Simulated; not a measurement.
# YP, r2SCAN: a self-consistent calculation at fixed positions

Program: an electronic-structure code (development build), plane waves with its own PAW datasets. The cell matches entry 1537922 of the Crystallography Open Database, at 1.001 times its volume per atom.

## Input

Lengths are in Å, energies in eV and positions fractional. Keys for the starting density, mixing and convergence are left out.

```yaml
crystal:
  lattice:
    - [0.0, 2.83213707, 2.83213707]
    - [2.83213707, 0.0, 2.83213707]
    - [2.83213707, 2.83213707, 0.0]
  atoms:
    - { symbol: "Y", position: [0.5, 0.5, 0.5] }
    - { symbol: P, position: [0.0, 0.0, 0.0] }
kpoints:
  mp_grid: { grid: [6, 6, 6], shift: [0.0, 0.0, 0.0] }
magnetization:
  spin_polarized: false
scf:
  occupations: { method: fermi_dirac, width: 0.0616 }
  lower_state_search: "off"
hamiltonian:
  pseudopotentials: { kind: paw }
  xc: r2scan
basis:
  ecutwfc: 500
```

## Result

- Free energy: -4622.6522 eV per cell, -2311.3261 eV per atom (its zero depends on the PAW datasets)
- Energy extrapolated to zero smearing: -4622.6516 eV per cell
- Valence electrons: 16
- k-points at the start of the run: 16
- Spin: not polarised

Electrons near each atom are the smooth valence density's integral over a sphere (radii in Å: Y 1.40, P 1.39). The spheres may overlap, only waves up to 11 Å⁻¹ are summed, and the values aren't ionic charges.

| Atom | Electrons |
|---|---|
| Y 1 | 8.85 |
| P 2 | 4.68 |

Long-wave Fourier components of the smooth valence density, as the integral over the cell of the density times exp(-iG·r), in electrons:

| h k l | d, Å | Re | Im |
|---|---|---|---|
| 0 0 1 | 3.270 | -3.50 | 0.00 |
| 0 1 0 | 3.270 | -3.50 | 0.00 |
| 1 0 0 | 3.270 | -3.50 | 0.00 |
| 1 1 1 | 3.270 | -3.50 | 0.00 |
| 0 1 1 | 2.832 | 6.50 | 0.00 |
| 1 0 1 | 2.832 | 6.50 | 0.00 |
| 1 1 0 | 2.832 | 6.50 | 0.00 |
| 0 1 -1 | 2.003 | 3.12 | 0.00 |
| 1 0 -1 | 2.003 | 3.12 | 0.00 |
| 1 1 2 | 2.003 | 3.12 | 0.00 |
| 1 -1 0 | 2.003 | 3.12 | 0.00 |
| 1 2 1 | 2.003 | 3.12 | 0.00 |
| 2 1 1 | 2.003 | 3.12 | 0.00 |
| 0 1 2 | 1.708 | -2.07 | 0.00 |

This state isn't known to be the ground state.
